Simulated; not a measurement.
# Lu2Sn2Au2, LDA with spin-orbit coupling: a self-consistent calculation at fixed positions

Program: an electronic-structure code (development build), plane waves with its own PAW datasets. The cell is a known structure type with other elements put in, at an estimated volume. It was generated, and needn't be a real material.

## Input

Lengths are in Å, energies in eV and positions fractional. Keys for the starting density, mixing and convergence are left out.

```yaml
crystal:
  lattice:
    - [2.262737, 3.919175, 0.0]
    - [-2.262737, 3.919175, 0.0]
    - [0.0, 0.0, 7.584173]
  atoms:
    - { symbol: Lu, position: [0.0, 0.0, 0.0] }
    - { symbol: Lu, position: [0.0, 0.0, 0.5] }
    - { symbol: Sn, position: [0.3333, 0.3334, 0.295] }
    - { symbol: Sn, position: [0.3334, 0.3333, 0.705] }
    - { symbol: Au, position: [0.6667, 0.6666, 0.222] }
    - { symbol: Au, position: [0.6666, 0.6667, 0.778] }
kpoints:
  mp_grid: { grid: [5, 5, 3], shift: [0.0, 0.0, 0.0] }
magnetization:
  noncollinear: true
  spin_orbit: true
scf:
  occupations: { method: fermi_dirac, width: 0.1122 }
hamiltonian:
  pseudopotentials: { kind: paw_fr }
  xc: lda
basis:
  ecutwfc: 420
```

## Result

- Free energy: -66588.1305 eV per cell, -11098.0218 eV per atom (its zero depends on the PAW datasets)
- Energy extrapolated to zero smearing: -66588.1012 eV per cell
- Valence electrons: 116
- k-points at the start of the run: 24
- Spin: spinor wavefunctions, with every site's spin moment under 0.01 μB

Electrons near each atom are the smooth valence density's integral over a sphere (radii in Å: Lu 1.40, Sn 1.40, Au 1.40). The spheres may overlap, only waves up to 11 Å⁻¹ are summed, and the values aren't ionic charges.

| Atom | Electrons |
|---|---|
| Lu 1 | 22.75 |
| Lu 2 | 22.89 |
| Sn 3 | 12.53 |
| Sn 4 | 12.53 |
| Au 5 | 17.99 |
| Au 6 | 17.99 |

Long-wave Fourier components of the smooth valence density, as the integral over the cell of the density times exp(-iG·r), in electrons:

| h k l | d, Å | Re | Im |
|---|---|---|---|
| 0 0 1 | 7.584 | -0.95 | 0.00 |
| 0 1 0 | 3.919 | 15.0 | 7.39 |
| 1 0 0 | 3.919 | 15.0 | 7.39 |
| 1 1 0 | 3.919 | 15.0 | -7.39 |
| 0 0 2 | 3.792 | -3.89 | 0.00 |
| 0 1 1 | 3.482 | 0.24 | 8.49 |
| 0 1 -1 | 3.482 | 0.24 | 8.46 |
| 1 0 1 | 3.482 | 0.24 | 8.46 |
| 1 0 -1 | 3.482 | 0.24 | 8.49 |
| 1 1 1 | 3.482 | 0.24 | -8.48 |
| 1 1 -1 | 3.482 | 0.24 | -8.48 |
| 0 1 2 | 2.725 | 48.5 | -6.31 |
| 0 1 -2 | 2.725 | 48.5 | -6.31 |
| 1 0 2 | 2.725 | 48.5 | -6.31 |

This state isn't known to be the ground state.
